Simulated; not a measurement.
# In5Ce, a composed functional: a self-consistent calculation at fixed positions

Program: an electronic-structure code (development build), plane waves with its own PAW datasets. The cell is a known structure type with other elements put in, then strained and with its atoms displaced. It was generated, and needn't be a real material.

## Input

Lengths are in Å, energies in eV and positions fractional. Keys for the starting density, mixing and convergence are left out.

```yaml
crystal:
  lattice:
    - [6.21152, 0.034572, 0.155682]
    - [-3.07582, 5.330592, 0.03596]
    - [0.110157, 0.09298, 4.457208]
  atoms:
    - { symbol: In, position: [0.503493, 0.983881, 0.51799] }
    - { symbol: In, position: [0.534823, 0.508682, 0.499396] }
    - { symbol: In, position: [0.031853, 0.513032, 0.498995] }
    - { symbol: Ce, position: [0.953068, 0.984994, 0.037888] }
    - { symbol: In, position: [0.346901, 0.658426, 0.987241] }
    - { symbol: In, position: [0.670483, 0.338563, 0.005088] }
kpoints:
  mp_grid: { grid: [4, 4, 4], shift: [0.0, 0.0, 0.5] }
magnetization:
  spin_polarized: false
scf:
  occupations: { method: fermi_dirac }
  lower_state_search: standard
hamiltonian:
  pseudopotentials: { kind: paw }
  xc: { exchange: r2scan, correlation: pbe }
basis:
  ecutwfc: 500
```

## Result

- Free energy: -34645.7946 eV per cell, -5774.2991 eV per atom (its zero depends on the PAW datasets)
- Energy extrapolated to zero smearing: -34645.6662 eV per cell
- Valence electrons: 77
- k-points at the start of the run: 32
- Spin: not polarised

Electrons near each atom are the smooth valence density's integral over a sphere (radii in Å: In 1.40, Ce 1.40). The spheres may overlap, only waves up to 11 Å⁻¹ are summed, and the values aren't ionic charges.

| Atom | Electrons |
|---|---|
| In 1 | 11.59 |
| In 2 | 11.62 |
| In 3 | 11.57 |
| Ce 4 | 9.26 |
| In 5 | 11.70 |
| In 6 | 11.64 |

Long-wave Fourier components of the smooth valence density, as its integral over the cell times exp(-iG·r), in electrons:

| h k l | d, Å | Re | Im |
|---|---|---|---|
| 1 0 0 | 5.389 | -13.8 | 3.62 |
| 1 -1 0 | 5.344 | -11.6 | 3.18 |
| 0 1 0 | 5.344 | -13.7 | 3.24 |
| 0 0 1 | 4.450 | -2.69 | -0.28 |
| 1 0 1 | 3.545 | 6.02 | -0.70 |
| 0 1 1 | 3.492 | 4.12 | -2.11 |
| 1 -1 1 | 3.457 | 5.62 | -1.41 |
| 1 -1 -1 | 3.384 | 6.83 | 3.20 |
| 0 1 -1 | 3.352 | 5.30 | -1.09 |
| 1 0 -1 | 3.329 | 3.19 | 4.13 |
| 2 -1 0 | 3.103 | 12.6 | 4.75 |
| 1 1 0 | 3.103 | 12.1 | 0.61 |
| 1 -2 0 | 3.077 | 12.4 | 1.68 |
| 2 0 0 | 2.695 | 16.2 | -3.12 |

This state isn't known to be the ground state.
